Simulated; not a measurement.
# Se2Pd2Ge2, r2SCAN: a self-consistent calculation at fixed positions

Program: an electronic-structure code (development build), plane waves with its own PAW datasets. The cell is a known structure type with other elements put in, at an estimated volume. It was generated, and needn't be a real material.

## Input

Lengths are in Å, energies in eV and positions fractional. Keys for the starting density, mixing and convergence are left out.

```yaml
crystal:
  lattice:
    - [4.28884118, 0.0, 0.0]
    - [0.0, 4.28884118, 0.0]
    - [0.0, 0.0, 7.33140333]
  atoms:
    - { symbol: Se, position: [0.0, 0.5, 0.168] }
    - { symbol: Se, position: [0.5, 0.0, 0.832] }
    - { symbol: Pd, position: [0.0, 0.0, 0.0] }
    - { symbol: Pd, position: [0.5, 0.5, 0.0] }
    - { symbol: Ge, position: [0.0, 0.5, 0.708] }
    - { symbol: Ge, position: [0.5, 0.0, 0.292] }
kpoints:
  mp_grid: { grid: [4, 4, 3], shift: [0.5, 0.5, 0.5] }
magnetization:
  spin_polarized: false
scf:
  occupations: { method: fermi_dirac }
  lower_state_search: "off"
hamiltonian:
  pseudopotentials: { kind: paw }
  xc: r2scan
total_charge: 2
basis:
  ecutwfc: 500
```

## Result

- Free energy: -33552.0686 eV per cell, -5592.0114 eV per atom (its zero depends on the PAW datasets)
- Energy extrapolated to zero smearing: -33552.0266 eV per cell
- Valence electrons: 94
- k-points at the start of the run: 6
- Spin: not polarised

Electrons near each atom are the smooth valence density's integral over a sphere (radii in Å: Se 1.40, Pd 1.40, Ge 1.40). The spheres may overlap, only waves up to 11 Å⁻¹ are summed, and the values aren't ionic charges.

| Atom | Electrons |
|---|---|
| Se 1 | 15.02 |
| Se 2 | 15.02 |
| Pd 3 | 17.37 |
| Pd 4 | 17.37 |
| Ge 5 | 12.14 |
| Ge 6 | 12.14 |

Long-wave Fourier components of the smooth valence density, as its integral over the cell times exp(-iG·r), in electrons:

| h k l | d, Å | Re | Im |
|---|---|---|---|
| 0 0 1 | 7.331 | 41.0 | 0.00 |
| 0 1 1 | 3.702 | 0.00 | 0.80 |
| 0 1 -1 | 3.702 | 0.00 | -0.80 |
| 1 0 1 | 3.702 | 0.00 | -0.80 |
| 1 0 -1 | 3.702 | 0.00 | 0.80 |
| 0 0 2 | 3.666 | -4.07 | 0.00 |
| 1 1 0 | 3.033 | -17.4 | 0.00 |
| 1 -1 0 | 3.033 | -17.4 | 0.00 |
| 1 1 1 | 2.802 | 16.6 | 0.00 |
| 1 1 -1 | 2.802 | 16.6 | 0.00 |
| 1 -1 1 | 2.802 | 16.6 | 0.00 |
| 1 -1 -1 | 2.802 | 16.6 | 0.00 |
| 0 1 2 | 2.787 | 0.00 | 26.7 |
| 0 1 -2 | 2.787 | 0.00 | -26.7 |

This state isn't known to be the ground state.
